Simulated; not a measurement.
# Sc4Pt6Si4, r2SCAN: a self-consistent calculation at fixed positions

Program: an electronic-structure code (development build), plane waves with its own PAW datasets. The cell is strained, with displaced atoms. It was generated, and needn't be a real material.

## Input

Lengths are in Å, energies in eV and positions fractional. Keys for the starting density, mixing and convergence are left out.

```yaml
crystal:
  lattice:
    - [6.61853, -0.22332, -0.036609]
    - [-0.305331, 8.664694, -0.140727]
    - [-0.023252, -0.065374, 4.123067]
  atoms:
    - { symbol: Sc, position: [0.376452, 0.177781, 0.008068] }
    - { symbol: Sc, position: [0.624203, 0.816594, 0.96731] }
    - { symbol: Sc, position: [0.891652, 0.337814, 0.993706] }
    - { symbol: Sc, position: [0.11281, 0.664751, 0.019312] }
    - { symbol: Pt, position: [0.209067, 0.427355, 0.570287] }
    - { symbol: Pt, position: [0.83668, 0.576098, 0.533347] }
    - { symbol: Pt, position: [0.676631, 0.118039, 0.52824] }
    - { symbol: Pt, position: [0.331425, 0.902535, 0.531013] }
    - { symbol: Pt, position: [0.985148, 0.988012, 0.982492] }
    - { symbol: Pt, position: [0.499328, 0.502979, 0.96947] }
    - { symbol: Si, position: [0.0776, 0.156086, 0.511338] }
    - { symbol: Si, position: [0.926072, 0.847527, 0.527323] }
    - { symbol: Si, position: [0.547728, 0.349566, 0.553398] }
    - { symbol: Si, position: [0.430415, 0.640815, 0.511765] }
kpoints:
  mp_grid: { grid: [3, 2, 5], shift: [0.0, 0.5, 0.5] }
magnetization:
  spin_polarized: false
scf:
  occupations: { method: fermi_dirac }
  lower_state_search: "off"
hamiltonian:
  pseudopotentials: { kind: paw }
  xc: r2scan
basis:
  ecutwfc: 500
```

## Result

- Free energy: -86353.8731 eV per cell, -6168.1338 eV per atom (its zero depends on the PAW datasets)
- Energy extrapolated to zero smearing: -86353.8096 eV per cell
- Valence electrons: 168
- k-points at the start of the run: 15
- Spin: not polarised

Electrons near each atom are the smooth valence density's integral over a sphere (radii in Å: Sc 1.40, Pt 1.40, Si 1.40). The spheres may overlap, only waves up to 11 Å⁻¹ are summed, and the values aren't ionic charges.

| Atom | Electrons |
|---|---|
| Sc 1 | 9.53 |
| Sc 2 | 9.58 |
| Sc 3 | 9.46 |
| Sc 4 | 9.52 |
| Pt 5 | 17.41 |
| Pt 6 | 17.15 |
| Pt 7 | 17.13 |
| Pt 8 | 17.04 |
| Pt 9 | 17.29 |
| Pt 10 | 17.50 |
| Si 11 | 3.59 |
| Si 12 | 3.90 |
| Si 13 | 4.37 |
| Si 14 | 4.08 |

Long-wave Fourier components of the smooth valence density, as its integral over the cell times exp(-iG·r), in electrons:

| h k l | d, Å | Re | Im |
|---|---|---|---|
| 0 1 0 | 8.646 | -6.12 | 0.29 |
| 1 0 0 | 6.606 | -1.87 | -0.61 |
| 1 -1 0 | 5.434 | -0.18 | -0.74 |
| 1 1 0 | 5.082 | 4.03 | 5.42 |
| 0 2 0 | 4.323 | 29.7 | 0.15 |
| 0 0 1 | 4.121 | -2.36 | 19.9 |
| 0 1 -1 | 3.768 | 0.09 | 6.01 |
| 1 -2 0 | 3.738 | -17.4 | -2.80 |
| 0 1 1 | 3.674 | 1.42 | -2.18 |
| 1 0 -1 | 3.517 | 2.57 | 3.28 |
| 1 2 0 | 3.508 | 25.2 | -3.14 |
| 1 0 1 | 3.477 | 4.00 | -0.62 |
| 2 0 0 | 3.303 | 0.69 | 7.83 |
| 1 -1 1 | 3.300 | 28.2 | 3.88 |

This state isn't known to be the ground state.
